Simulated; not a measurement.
# Cl4, r2SCAN: a self-consistent calculation at fixed positions

Program: an electronic-structure code (development build), plane waves with its own PAW datasets. The cell is a known structure type with other elements put in, then strained and with its atoms displaced. It was generated, and needn't be a real material.

## Input

Lengths are in Å, energies in eV and positions fractional. Keys for the starting density, mixing and convergence are left out.

```yaml
crystal:
  lattice:
    - [-3.189827, 0.036293, 2.139655]
    - [0.045474, -8.288872, -0.07358]
    - [3.132989, 0.001509, 2.055032]
  atoms:
    - { symbol: Cl, position: [0.078111, 0.89552, 0.104722] }
    - { symbol: Cl, position: [0.618945, 0.602214, 0.636508] }
    - { symbol: Cl, position: [0.884146, 0.117575, 0.844579] }
    - { symbol: Cl, position: [0.346038, 0.38505, 0.413946] }
kpoints:
  mp_grid: { grid: [5, 2, 5], shift: [0.0, 0.0, 0.5] }
magnetization:
  spin_polarized: false
scf:
  occupations: { method: gaussian, width: 0.0806 }
  lower_state_search: "off"
hamiltonian:
  pseudopotentials: { kind: paw }
  xc: r2scan
basis:
  ecutwfc: 500
```

## Result

- Free energy: -4334.3770 eV per cell, -1083.5943 eV per atom (its zero depends on the PAW datasets)
- Energy extrapolated to zero smearing: -4334.3770 eV per cell
- Valence electrons: 28
- k-points at the start of the run: 26
- Spin: not polarised

Electrons near each atom are the smooth valence density's integral over a sphere (radii in Å: Cl 1.28). The spheres may overlap, only waves up to 11 Å⁻¹ are summed, and the values aren't ionic charges.

| Atom | Electrons |
|---|---|
| Cl 1 | 6.11 |
| Cl 2 | 6.13 |
| Cl 3 | 6.11 |
| Cl 4 | 6.13 |

Long-wave Fourier components of the smooth valence density, as its integral over the cell times exp(-iG·r), in electrons:

| h k l | d, Å | Re | Im |
|---|---|---|---|
| 0 1 0 | 8.287 | -0.13 | -0.79 |
| 0 2 0 | 4.144 | 3.67 | 0.02 |
| 1 0 0 | 3.538 | 1.28 | 0.20 |
| 0 0 1 | 3.452 | -0.61 | 1.84 |
| 1 -1 0 | 3.279 | 9.34 | 0.83 |
| 1 1 0 | 3.230 | 7.52 | 0.60 |
| 0 1 -1 | 3.196 | 7.52 | 1.34 |
| 0 1 1 | 3.177 | 8.47 | 0.67 |
| 1 0 -1 | 3.160 | 13.7 | 1.58 |
| 1 -1 -1 | 2.963 | 0.24 | -1.27 |
| 1 1 -1 | 2.943 | -0.12 | -1.65 |
| 0 3 0 | 2.763 | -0.26 | 0.74 |
| 1 -2 0 | 2.719 | -7.44 | -0.65 |
| 0 2 -1 | 2.664 | -7.67 | -0.16 |

This state isn't known to be the ground state.
